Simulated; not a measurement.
# H4Br8S2, LDA: a self-consistent calculation at fixed positions

Program: an electronic-structure code (development build), plane waves with its own PAW datasets. The cell is a known structure type with other elements put in, at an estimated volume. It was generated, and needn't be a real material.

## Input

Lengths are in Å, energies in eV and positions fractional. Keys for the starting density, mixing and convergence are left out.

```yaml
crystal:
  lattice:
    - [5.40394, 3.345805, 0.0]
    - [5.40394, -3.345805, 0.0]
    - [-1.24473, -3.345805, -11.142099]
  atoms:
    - { symbol: H, position: [0.3394, 0.8033, 0.8539] }
    - { symbol: H, position: [0.8428, 0.5145, 0.6461] }
    - { symbol: H, position: [0.6606, 0.1967, 0.1461] }
    - { symbol: H, position: [0.1572, 0.4855, 0.3539] }
    - { symbol: Br, position: [0.6008, 0.908, 0.8256] }
    - { symbol: Br, position: [0.7664, 0.2248, 0.6744] }
    - { symbol: Br, position: [0.3992, 0.092, 0.1744] }
    - { symbol: Br, position: [0.2336, 0.7752, 0.3256] }
    - { symbol: S, position: [0.8261, 0.9239, 0.75] }
    - { symbol: S, position: [0.1739, 0.0761, 0.25] }
    - { symbol: Br, position: [0.167, 0.7551, 0.8797] }
    - { symbol: Br, position: [0.8652, 0.7127, 0.6203] }
    - { symbol: Br, position: [0.833, 0.2449, 0.1203] }
    - { symbol: Br, position: [0.1348, 0.2873, 0.3797] }
kpoints:
  mp_grid: { grid: [4, 3, 2], shift: [0.0, 0.0, 0.5] }
magnetization:
  spin_polarized: false
scf:
  occupations: { method: fermi_dirac }
  lower_state_search: "off"
hamiltonian:
  pseudopotentials: { kind: paw }
  xc: lda
basis:
  ecutwfc: 420
```

## Result

- Free energy: -23330.0345 eV per cell, -1666.4310 eV per atom (its zero depends on the PAW datasets)
- Energy extrapolated to zero smearing: -23329.9365 eV per cell
- Valence electrons: 72
- k-points at the start of the run: 12
- Spin: not polarised

Electrons near each atom are the smooth valence density's integral over a sphere (radii in Å: H 0.66, Br 1.40, S 1.32). The spheres may overlap, only waves up to 11 Å⁻¹ are summed, and the values aren't ionic charges.

| Atom | Electrons |
|---|---|
| H 1 | 0.78 |
| H 2 | 0.78 |
| H 3 | 0.78 |
| H 4 | 0.78 |
| Br 5 | 6.57 |
| Br 6 | 6.57 |
| Br 7 | 6.57 |
| Br 8 | 6.57 |
| S 9 | 6.97 |
| S 10 | 6.97 |
| Br 11 | 6.63 |
| Br 12 | 6.63 |
| Br 13 | 6.63 |
| Br 14 | 6.63 |

Long-wave Fourier components of the smooth valence density, as its integral over the cell times exp(-iG·r), in electrons:

| h k l | d, Å | Re | Im |
|---|---|---|---|
| 0 1 0 | 5.583 | 15.5 | 0.00 |
| 1 0 -1 | 5.583 | 15.5 | 0.00 |
| 0 0 2 | 5.571 | -21.2 | 0.00 |
| 0 1 1 | 5.428 | -8.91 | 0.00 |
| 1 0 0 | 5.428 | 8.91 | 0.00 |
| 1 1 -1 | 5.063 | 19.3 | 0.00 |
| 0 1 -1 | 4.645 | 20.3 | 0.00 |
| 1 0 -2 | 4.645 | -20.3 | 0.00 |
| 1 1 1 | 4.641 | -8.52 | 0.00 |
| 0 1 2 | 4.389 | -25.1 | 0.00 |
| 1 0 1 | 4.389 | -25.1 | 0.00 |
| 0 1 -2 | 3.611 | 0.52 | 0.00 |
| 1 0 -3 | 3.611 | 0.52 | 0.00 |
| 0 1 3 | 3.410 | -15.8 | 0.00 |

This state isn't known to be the ground state.
